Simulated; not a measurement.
# In4Sr2As4, r2SCAN: a self-consistent calculation at fixed positions

Program: an electronic-structure code (development build), plane waves with its own PAW datasets. The cell matches entry 7707646 of the Crystallography Open Database, at 1.008 times its volume per atom.

## Input

Lengths are in Å, energies in eV and positions fractional. Keys for the starting density, mixing and convergence are left out.

```yaml
crystal:
  lattice:
    - [2.116556, 3.66598, 0.0]
    - [-2.116556, 3.66598, 0.0]
    - [0.0, 0.0, 18.156803]
  atoms:
    - { symbol: In, position: [0.33333, 0.33334, 0.1736] }
    - { symbol: In, position: [0.66667, 0.66666, 0.6736] }
    - { symbol: In, position: [0.33333, 0.33334, 0.3264] }
    - { symbol: In, position: [0.66667, 0.66666, 0.8264] }
    - { symbol: Sr, position: [0.0, 0.0, 0.0] }
    - { symbol: Sr, position: [0.0, 0.0, 0.5] }
    - { symbol: As, position: [0.33333, 0.33334, 0.60916] }
    - { symbol: As, position: [0.66667, 0.66666, 0.10916] }
    - { symbol: As, position: [0.33333, 0.33334, 0.89084] }
    - { symbol: As, position: [0.66667, 0.66666, 0.39084] }
kpoints:
  mp_grid: { grid: [5, 5, 1], shift: [0.0, 0.0, 0.5] }
magnetization:
  spin_polarized: false
scf:
  occupations: { method: fermi_dirac, width: 0.0299 }
  lower_state_search: "off"
hamiltonian:
  pseudopotentials: { kind: paw }
  xc: r2scan
basis:
  ecutwfc: 500
```

## Result

- Free energy: -49023.8542 eV per cell, -4902.3854 eV per atom (its zero depends on the PAW datasets)
- Energy extrapolated to zero smearing: -49023.8542 eV per cell
- Valence electrons: 132
- k-points at the start of the run: 5
- Spin: not polarised

Electrons near each atom are the smooth valence density's integral over a sphere (radii in Å: In 1.40, Sr 1.40, As 1.40). The spheres may overlap, only waves up to 11 Å⁻¹ are summed, and the values aren't ionic charges.

| Atom | Electrons |
|---|---|
| In 1 | 11.46 |
| In 2 | 11.46 |
| In 3 | 11.46 |
| In 4 | 11.46 |
| Sr 5 | 8.04 |
| Sr 6 | 8.04 |
| As 7 | 14.19 |
| As 8 | 14.19 |
| As 9 | 14.19 |
| As 10 | 14.19 |

Long-wave Fourier components of the smooth valence density, as its integral over the cell times exp(-iG·r), in electrons:

| h k l | d, Å | Re | Im |
|---|---|---|---|
| 0 0 2 | 9.078 | 1.40 | 0.00 |
| 0 0 4 | 4.539 | -45.9 | 0.00 |
| 0 1 0 | 3.666 | -29.2 | 0.00 |
| 1 0 0 | 3.666 | -29.2 | 0.00 |
| 1 1 0 | 3.666 | -29.2 | 0.00 |
| 0 1 1 | 3.594 | -1.92 | 0.00 |
| 0 1 -1 | 3.594 | 1.92 | 0.00 |
| 1 0 1 | 3.594 | -1.92 | 0.00 |
| 1 0 -1 | 3.594 | 1.92 | 0.00 |
| 1 1 1 | 3.594 | 1.92 | 0.00 |
| 1 1 -1 | 3.594 | -1.92 | 0.00 |
| 0 1 2 | 3.399 | 15.8 | 0.00 |
| 0 1 -2 | 3.399 | 15.8 | 0.00 |
| 1 0 2 | 3.399 | 15.8 | 0.00 |

This state isn't known to be the ground state.
